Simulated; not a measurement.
# O8Zn4Sr4, PBE: a self-consistent calculation at fixed positions

Program: an electronic-structure code (development build), plane waves with its own PAW datasets. The cell is a crystal's, with a point defect. It was generated, and needn't be a real material.

## Input

Lengths are in Å, energies in eV and positions fractional. Keys for the starting density, mixing and convergence are left out.

```yaml
crystal:
  lattice:
    - [3.349018, 0.012834, -8.2e-05]
    - [0.022374, 5.58759, 0.079829]
    - [-0.000279, 0.15542, 11.581155]
  atoms:
    - { symbol: O, position: [0.258184, 0.232068, 0.454424] }
    - { symbol: O, position: [0.751635, 0.251533, 0.9609] }
    - { symbol: Zn, position: [0.734319, 0.740843, 0.535786] }
    - { symbol: O, position: [0.230824, 0.754692, 0.038762] }
    - { symbol: Zn, position: [0.261654, 0.793341, 0.630188] }
    - { symbol: Zn, position: [0.748869, 0.695873, 0.123923] }
    - { symbol: O, position: [0.745981, 0.191807, 0.370056] }
    - { symbol: Zn, position: [0.251185, 0.301841, 0.867564] }
    - { symbol: O, position: [0.267593, 0.041691, 0.744804] }
    - { symbol: O, position: [0.750413, 0.446512, 0.243291] }
    - { symbol: O, position: [0.744429, 0.968604, 0.254739] }
    - { symbol: O, position: [0.260338, 0.565935, 0.75033] }
    - { symbol: Sr, position: [0.227206, 0.198135, 0.122754] }
    - { symbol: Sr, position: [0.763702, 0.300697, 0.635553] }
    - { symbol: Sr, position: [0.766037, 0.814716, 0.866192] }
    - { symbol: Sr, position: [0.255776, 0.699702, 0.368834] }
kpoints:
  mp_grid: { grid: [5, 3, 2], shift: [0.0, 0.0, 0.0] }
magnetization:
  spin_polarized: false
scf:
  occupations: { method: fermi_dirac }
  lower_state_search: "off"
hamiltonian:
  pseudopotentials: { kind: paw }
  xc: pbe
basis:
  ecutwfc: 420
```

## Result

- Free energy: -31990.2511 eV per cell, -1999.3907 eV per atom (its zero depends on the PAW datasets)
- Energy extrapolated to zero smearing: -31990.1806 eV per cell
- Valence electrons: 136
- k-points at the start of the run: 16
- Spin: not polarised

Electrons near each atom are the smooth valence density's integral over a sphere (radii in Å: O 0.95, Zn 1.40, Sr 1.40). The spheres may overlap, only waves up to 11 Å⁻¹ are summed, and the values aren't ionic charges.

| Atom | Electrons |
|---|---|
| O 1 | 5.37 |
| O 2 | 5.64 |
| Zn 3 | 12.12 |
| O 4 | 5.65 |
| Zn 5 | 12.63 |
| Zn 6 | 11.86 |
| O 7 | 5.24 |
| Zn 8 | 11.75 |
| O 9 | 5.72 |
| O 10 | 5.59 |
| O 11 | 5.54 |
| O 12 | 5.73 |
| Sr 13 | 8.14 |
| Sr 14 | 8.20 |
| Sr 15 | 8.17 |
| Sr 16 | 8.23 |

Long-wave Fourier components of the smooth valence density, as the integral over the cell of the density times exp(-iG·r), in electrons:

| h k l | d, Å | Re | Im |
|---|---|---|---|
| 0 0 1 | 11.578 | -1.10 | 6.10 |
| 0 0 2 | 5.789 | -2.34 | -7.35 |
| 0 1 0 | 5.586 | -0.83 | 9.97 |
| 0 1 1 | 5.086 | -0.83 | -7.76 |
| 0 1 -1 | 4.977 | -2.63 | -9.45 |
| 0 1 2 | 4.077 | 20.0 | 5.26 |
| 0 1 -2 | 3.965 | -20.4 | 3.94 |
| 0 0 3 | 3.859 | -5.18 | 2.61 |
| 1 0 0 | 3.349 | -0.83 | -0.27 |
| 1 0 -1 | 3.217 | -17.9 | 0.39 |
| 0 1 3 | 3.217 | 4.32 | -0.24 |
| 1 0 1 | 3.217 | 23.5 | -1.59 |
| 0 1 -3 | 3.135 | 2.79 | -0.29 |
| 1 0 -2 | 2.899 | -5.20 | 4.17 |

This state isn't known to be the ground state.
